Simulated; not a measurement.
# K2Re2O8Rb3Cl6Sc, a composed functional: a self-consistent calculation at fixed positions

Program: an electronic-structure code (development build), plane waves with its own PAW datasets. The cell is a stack of two films. It was generated, and needn't be a real material.

## Input

Lengths are in Å, energies in eV and positions fractional. Keys for the starting density, mixing and convergence are left out.

```yaml
crystal:
  lattice:
    - [7.865077, 0.031498, 0.019147]
    - [-0.030411, -7.773995, -0.015908]
    - [0.023855, 0.020527, 9.816901]
  atoms:
    - { symbol: K, position: [0.660286, 0.599461, 0.211716] }
    - { symbol: K, position: [0.928113, 0.0946, 0.245241] }
    - { symbol: Re, position: [0.422897, 0.117615, 0.202408] }
    - { symbol: Re, position: [0.175998, 0.599234, 0.223354] }
    - { symbol: O, position: [0.587472, 0.965772, 0.244599] }
    - { symbol: O, position: [0.728768, 0.312719, 0.040733] }
    - { symbol: O, position: [0.252684, 0.039094, 0.324888] }
    - { symbol: O, position: [0.114802, 0.401744, 0.150389] }
    - { symbol: O, position: [0.990322, 0.726199, 0.194396] }
    - { symbol: O, position: [0.354331, 0.114978, 0.045675] }
    - { symbol: O, position: [0.347839, 0.695437, 0.133031] }
    - { symbol: O, position: [0.46932, 0.308002, 0.283037] }
    - { symbol: Rb, position: [0.83124, 0.715398, 0.536155] }
    - { symbol: Rb, position: [0.332745, 0.23982, 0.550396] }
    - { symbol: Rb, position: [0.845549, 0.227034, 0.816738] }
    - { symbol: Cl, position: [0.355106, 0.707627, 0.570752] }
    - { symbol: Cl, position: [0.55903, 0.483872, 0.819495] }
    - { symbol: Cl, position: [0.840699, 0.203987, 0.527607] }
    - { symbol: Cl, position: [0.101702, 0.951335, 0.805018] }
    - { symbol: Cl, position: [0.102995, 0.503802, 0.821723] }
    - { symbol: Cl, position: [0.555581, 0.943754, 0.82347] }
    - { symbol: Sc, position: [0.32812, 0.712959, 0.81451] }
kpoints:
  mp_grid: { grid: [3, 3, 2], shift: [0.0, 0.0, 0.5] }
magnetization:
  spin_polarized: false
scf:
  occupations: { method: fermi_dirac }
  lower_state_search: "off"
hamiltonian:
  pseudopotentials: { kind: paw }
  xc: { exchange: slater, correlation: pbe }
basis:
  ecutwfc: 420
```

## Result

- Free energy: -45985.6987 eV per cell, -2090.2590 eV per atom (its zero depends on the PAW datasets)
- Energy extrapolated to zero smearing: -45985.4831 eV per cell
- Valence electrons: 176
- k-points at the start of the run: 9
- Spin: not polarised

Electrons near each atom are the smooth valence density's integral over a sphere (radii in Å: K 1.40, Re 1.40, O 0.95, Rb 1.40, Cl 1.28, Sc 1.40). The spheres may overlap, only waves up to 11 Å⁻¹ are summed, and the values aren't ionic charges.

| Atom | Electrons |
|---|---|
| K 1 | 7.81 |
| K 2 | 7.82 |
| Re 3 | 15.54 |
| Re 4 | 14.62 |
| O 5 | 5.60 |
| O 6 | 5.23 |
| O 7 | 5.53 |
| O 8 | 5.58 |
| O 9 | 5.58 |
| O 10 | 5.79 |
| O 11 | 5.60 |
| O 12 | 5.72 |
| Rb 13 | 7.40 |
| Rb 14 | 7.42 |
| Rb 15 | 7.54 |
| Cl 16 | 6.13 |
| Cl 17 | 6.10 |
| Cl 18 | 6.13 |
| Cl 19 | 6.14 |
| Cl 20 | 6.18 |
| Cl 21 | 6.13 |
| Sc 22 | 9.53 |

Long-wave Fourier components of the smooth valence density, as its integral over the cell times exp(-iG·r), in electrons:

| h k l | d, Å | Re | Im |
|---|---|---|---|
| 0 0 1 | 9.817 | 15.8 | -28.4 |
| 1 0 0 | 7.865 | -13.6 | -23.8 |
| 0 1 0 | 7.774 | 0.39 | -2.93 |
| 1 0 1 | 6.152 | -14.6 | -0.98 |
| 1 0 -1 | 6.123 | 4.74 | -10.0 |
| 0 1 -1 | 6.107 | 2.72 | 3.16 |
| 0 1 1 | 6.082 | -12.4 | -5.46 |
| 1 -1 0 | 5.551 | -22.5 | -1.28 |
| 1 1 0 | 5.507 | 3.70 | 6.52 |
| 0 0 2 | 4.908 | -48.9 | -12.4 |
| 1 -1 1 | 4.845 | -33.6 | -0.06 |
| 1 -1 -1 | 4.819 | -1.74 | 1.54 |
| 1 1 1 | 4.804 | 20.4 | 21.3 |
| 1 1 -1 | 4.802 | -12.4 | -24.4 |

This state isn't known to be the ground state.
